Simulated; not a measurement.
# Ag2Ga2S4, a composed functional: a self-consistent calculation at fixed positions

Program: an electronic-structure code (development build), plane waves with its own PAW datasets. The cell is a crystal's, with a point defect. It was generated, and needn't be a real material.

## Input

Lengths are in Å, energies in eV and positions fractional. Keys for the starting density, mixing and convergence are left out.

```yaml
crystal:
  lattice:
    - [0.097423, 5.773723, 0.077224]
    - [5.977209, 0.097423, -0.064265]
    - [3.094807, 2.866489, -5.20804]
  atoms:
    - { symbol: Ag, position: [0.980545, 0.995016, 0.01036] }
    - { symbol: Ag, position: [0.751576, 0.235901, 0.544864] }
    - { symbol: Ga, position: [0.564534, 0.487326, 0.012256] }
    - { symbol: S, position: [0.212201, 0.727463, 0.551861] }
    - { symbol: S, position: [0.349663, 0.411147, 0.728464] }
    - { symbol: Ga, position: [0.559238, 0.093649, 0.267521] }
    - { symbol: S, position: [0.86433, 0.843404, 0.742654] }
    - { symbol: S, position: [0.204383, 0.66562, 0.219323] }
kpoints:
  mp_grid: { grid: [2, 2, 2], shift: [0, 0, 0] }
magnetization:
  spin_polarized: false
scf:
  occupations: { method: fermi_dirac }
hamiltonian:
  pseudopotentials: { kind: paw }
  xc:
    exchange: pbe
    correlation: pbe
    exx: { coeff: 0.307, omega: 0.1 }
basis:
  ecutwfc: 420
```

## Result

The hybrid ran on the mesh above. Its free energy and density were then corrected to a 4×4×4 mesh, by adding the change that a PBE run showed between the two meshes.

- Free energy: -26363.8835 eV per cell, -3295.4854 eV per atom (its zero depends on the PAW datasets)
- Valence electrons: 88
- k-points at the start of the run: 8
- Spin: not polarised

Electrons near each atom are the smooth valence density's integral over a sphere (radii in Å: Ag 1.40, Ga 1.40, S 1.32). The spheres may overlap, only waves up to 11 Å⁻¹ are summed, and the values aren't ionic charges.

| Atom | Electrons |
|---|---|
| Ag 1 | 18.07 |
| Ag 2 | 18.05 |
| Ga 3 | 12.28 |
| S 4 | 5.57 |
| S 5 | 5.42 |
| Ga 6 | 12.16 |
| S 7 | 5.58 |
| S 8 | 5.27 |

Long-wave Fourier components of the smooth valence density, as its integral over the cell times exp(-iG·r), in electrons:

| h k l | d, Å | Re | Im |
|---|---|---|---|
| 0 1 1 | 5.234 | 2.82 | 4.42 |
| 0 0 1 | 5.212 | 6.47 | -2.69 |
| 0 1 0 | 5.133 | 11.7 | -13.1 |
| 1 0 0 | 5.107 | -1.64 | 17.8 |
| 1 0 1 | 4.991 | 3.73 | 3.21 |
| 1 1 1 | 4.221 | 11.2 | 1.53 |
| 1 -1 0 | 4.082 | -1.03 | -2.50 |
| 1 1 0 | 3.287 | 34.4 | 17.2 |
| 1 1 2 | 3.274 | 40.6 | -28.4 |
| 1 -1 -1 | 3.269 | 39.5 | -15.5 |
| 1 -1 1 | 3.161 | 33.8 | 7.18 |
| 0 1 2 | 3.033 | -4.76 | -5.12 |
| 1 0 -1 | 3.013 | 6.21 | -13.4 |
| 0 2 1 | 2.987 | 20.7 | -2.69 |

This state isn't known to be the ground state.
